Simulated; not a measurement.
# LuSb2O4Br, a composed functional: a self-consistent calculation at fixed positions

Program: an electronic-structure code (development build), plane waves with its own PAW datasets. The cell is a known structure type with other elements put in, at an estimated volume, with no exact symmetry. It was generated, and needn't be a real material.

## Input

Lengths are in Å, energies in eV and positions fractional. Keys for the starting density, mixing and convergence are left out.

```yaml
crystal:
  lattice:
    - [3.84599552, 0.05207761, -0.05121618]
    - [0.05207761, 3.84767231, -0.01170447]
    - [-0.12161326, -0.02779122, 8.91762949]
  atoms:
    - { symbol: Lu, position: [0.026618, 0.982531, 0.003259] }
    - { symbol: Sb, position: [0.52527, 0.514411, 0.734891] }
    - { symbol: Sb, position: [0.479606, 0.542752, 0.245972] }
    - { symbol: O, position: [0.409448, 0.985806, 0.855597] }
    - { symbol: O, position: [0.999354, 0.545265, 0.850904] }
    - { symbol: O, position: [0.507178, 0.037832, 0.141634] }
    - { symbol: O, position: [0.001928, 0.502971, 0.143919] }
    - { symbol: Br, position: [0.01731, 0.916185, 0.511034] }
kpoints:
  mp_grid: { grid: [5, 5, 2], shift: [0.5, 0.0, 0.0] }
magnetization:
  spin_polarized: false
scf:
  occupations: { method: cold, width: 0.0816 }
  lower_state_search: "off"
hamiltonian:
  pseudopotentials: { kind: paw }
  xc: { exchange: { b88: 0.57, rpw86: 0.43 }, correlation: lyp }
basis:
  ecutwfc: 420
```

## Result

- Free energy: -32893.4346 eV per cell, -4111.6793 eV per atom (its zero depends on the PAW datasets)
- Energy extrapolated to zero smearing: -32893.4346 eV per cell
- Valence electrons: 86
- k-points at the start of the run: 26
- Spin: not polarised

Electrons near each atom are the smooth valence density's integral over a sphere (radii in Å: Lu 1.40, Sb 1.40, O 0.95, Br 1.40). The spheres may overlap, only waves up to 11 Å⁻¹ are summed, and the values aren't ionic charges.

| Atom | Electrons |
|---|---|
| Lu 1 | 23.28 |
| Sb 2 | 12.98 |
| Sb 3 | 13.12 |
| O 4 | 5.77 |
| O 5 | 5.76 |
| O 6 | 5.78 |
| O 7 | 5.79 |
| Br 8 | 6.09 |

Long-wave Fourier components of the smooth valence density, as its integral over the cell times exp(-iG·r), in electrons:

| h k l | d, Å | Re | Im |
|---|---|---|---|
| 0 0 1 | 8.915 | 30.6 | 0.12 |
| 0 0 2 | 4.458 | -2.24 | -4.26 |
| 0 1 0 | 3.847 | 2.64 | 8.66 |
| 1 0 0 | 3.844 | 3.60 | -5.93 |
| 1 0 -1 | 3.565 | 16.5 | -5.06 |
| 0 1 -1 | 3.539 | 17.1 | 0.78 |
| 0 1 1 | 3.525 | 15.8 | 0.35 |
| 1 0 1 | 3.496 | 15.3 | -3.78 |
| 0 0 3 | 2.972 | -0.26 | -0.73 |
| 1 0 -2 | 2.950 | 33.6 | -4.40 |
| 0 1 -2 | 2.920 | 38.3 | -1.37 |
| 0 1 2 | 2.904 | 34.1 | 1.23 |
| 1 0 2 | 2.873 | 37.8 | -1.20 |
| 1 1 0 | 2.756 | 18.6 | -3.23 |

This state isn't known to be the ground state.
